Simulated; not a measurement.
# Ni4P8, r2SCAN: a self-consistent calculation at fixed positions

Program: an electronic-structure code (development build), plane waves with its own PAW datasets. The cell is disordered. It was generated, and needn't be a real material.

## Input

Lengths are in Å, energies in eV and positions fractional. Keys for the starting density, mixing and convergence are left out.

```yaml
crystal:
  lattice:
    - [5.364549, 1.196357, 0.084928]
    - [-0.252776, 5.106491, -0.361413]
    - [-1.108726, 0.285894, 5.918436]
  atoms:
    - { symbol: Ni, position: [0.834736, 0.899169, 0.327003] }
    - { symbol: Ni, position: [0.26712, 0.54341, 0.548681] }
    - { symbol: Ni, position: [0.096626, 0.12769, 0.627556] }
    - { symbol: Ni, position: [0.088519, 0.983187, 0.02804] }
    - { symbol: P, position: [0.680211, 0.649071, 0.999853] }
    - { symbol: P, position: [0.689699, 0.332351, 0.718147] }
    - { symbol: P, position: [0.50348, 0.903124, 0.555937] }
    - { symbol: P, position: [0.473742, 0.082261, 0.913953] }
    - { symbol: P, position: [0.283975, 0.524092, 0.970825] }
    - { symbol: P, position: [0.906605, 0.734202, 0.718635] }
    - { symbol: P, position: [0.642047, 0.51246, 0.358909] }
    - { symbol: P, position: [0.372486, 0.214121, 0.267422] }
kpoints:
  mp_grid: { grid: [4, 4, 3], shift: [0.0, 0.0, 0.5] }
magnetization:
  spin_polarized: false
scf:
  occupations: { method: fermi_dirac }
  lower_state_search: "off"
hamiltonian:
  pseudopotentials: { kind: paw }
  xc: r2scan
basis:
  ecutwfc: 500
```

## Result

- Free energy: -29448.9646 eV per cell, -2454.0804 eV per atom (its zero depends on the PAW datasets)
- Energy extrapolated to zero smearing: -29448.8617 eV per cell
- Valence electrons: 112
- k-points at the start of the run: 26
- Spin: not polarised

Electrons near each atom are the smooth valence density's integral over a sphere (radii in Å: Ni 1.38, P 1.39). The spheres may overlap, only waves up to 11 Å⁻¹ are summed, and the values aren't ionic charges.

| Atom | Electrons |
|---|---|
| Ni 1 | 17.67 |
| Ni 2 | 17.77 |
| Ni 3 | 17.69 |
| Ni 4 | 17.66 |
| P 5 | 4.95 |
| P 6 | 4.86 |
| P 7 | 5.03 |
| P 8 | 5.03 |
| P 9 | 4.79 |
| P 10 | 4.92 |
| P 11 | 4.90 |
| P 12 | 4.93 |

Long-wave Fourier components of the smooth valence density, as the integral over the cell of the density times exp(-iG·r), in electrons:

| h k l | d, Å | Re | Im |
|---|---|---|---|
| 0 0 1 | 5.956 | -15.8 | 4.01 |
| 1 0 0 | 5.354 | 21.4 | -15.4 |
| 0 1 0 | 5.053 | 20.4 | 4.91 |
| 1 0 -1 | 4.327 | -16.0 | 2.24 |
| 1 1 0 | 4.027 | 15.3 | 8.10 |
| 0 1 1 | 3.878 | 25.5 | -7.69 |
| 0 1 -1 | 3.828 | 1.26 | 9.97 |
| 1 0 1 | 3.708 | 18.7 | 5.16 |
| 1 1 -1 | 3.512 | -10.2 | -15.6 |
| 1 -1 0 | 3.401 | 37.5 | 8.30 |
| 1 1 1 | 3.184 | 21.1 | -10.6 |
| 1 -1 -1 | 3.099 | 1.20 | -17.2 |
| 0 0 2 | 2.978 | 15.9 | -13.2 |
| 1 -1 1 | 2.826 | -3.71 | -30.6 |

This state isn't known to be the ground state. Spin polarisation was switched off, and a magnetic state may lie much lower.
